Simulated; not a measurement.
# Bi2O2I2, PBE: a self-consistent calculation at fixed positions

Program: an electronic-structure code (development build), plane waves with its own PAW datasets. The cell matches entry 9011784 of the Crystallography Open Database, at 0.974 times its volume per atom.

## Input

Lengths are in Å, energies in eV and positions fractional. Keys for the starting density, mixing and convergence are left out.

```yaml
crystal:
  lattice:
    - [3.974397, 0.0, 0.0]
    - [0.0, 3.974397, 0.0]
    - [0.0, 0.0, 9.05885]
  atoms:
    - { symbol: Bi, position: [0.0, 0.5, 0.132] }
    - { symbol: Bi, position: [0.5, 0.0, 0.868] }
    - { symbol: O, position: [0.0, 0.0, 0.0] }
    - { symbol: O, position: [0.5, 0.5, 0.0] }
    - { symbol: I, position: [0.0, 0.5, 0.667] }
    - { symbol: I, position: [0.5, 0.0, 0.333] }
kpoints:
  mp_grid: { grid: [5, 5, 2], shift: [0.5, 0.5, 0.0] }
magnetization:
  spin_polarized: false
scf:
  occupations: { method: fermi_dirac }
  lower_state_search: "off"
hamiltonian:
  pseudopotentials: { kind: paw }
  xc: pbe
basis:
  ecutwfc: 420
```

## Result

- Free energy: -40954.4296 eV per cell, -6825.7383 eV per atom (its zero depends on the PAW datasets)
- Energy extrapolated to zero smearing: -40954.4296 eV per cell
- Valence electrons: 76
- k-points at the start of the run: 12
- Spin: not polarised

Electrons near each atom are the smooth valence density's integral over a sphere (radii in Å: Bi 1.40, O 0.95, I 1.40). The spheres may overlap, only waves up to 11 Å⁻¹ are summed, and the values aren't ionic charges.

| Atom | Electrons |
|---|---|
| Bi 1 | 12.65 |
| Bi 2 | 12.65 |
| O 3 | 5.66 |
| O 4 | 5.66 |
| I 5 | 15.11 |
| I 6 | 15.11 |

Long-wave Fourier components of the smooth valence density, as its integral over the cell times exp(-iG·r), in electrons:

| h k l | d, Å | Re | Im |
|---|---|---|---|
| 0 0 1 | 9.059 | 14.2 | 0.00 |
| 0 0 2 | 4.529 | -4.70 | 0.00 |
| 0 1 1 | 3.639 | 0.00 | -6.63 |
| 0 1 -1 | 3.639 | 0.00 | 6.63 |
| 1 0 1 | 3.639 | 0.00 | 6.63 |
| 1 0 -1 | 3.639 | 0.00 | -6.63 |
| 0 0 3 | 3.020 | 16.7 | 0.00 |
| 0 1 2 | 2.987 | 0.00 | 32.9 |
| 0 1 -2 | 2.987 | 0.00 | -32.9 |
| 1 0 2 | 2.987 | 0.00 | -32.9 |
| 1 0 -2 | 2.987 | 0.00 | 32.9 |
| 1 1 0 | 2.810 | -25.0 | 0.00 |
| 1 -1 0 | 2.810 | -25.0 | 0.00 |
| 1 1 1 | 2.684 | 8.05 | 0.00 |

This state isn't known to be the ground state.
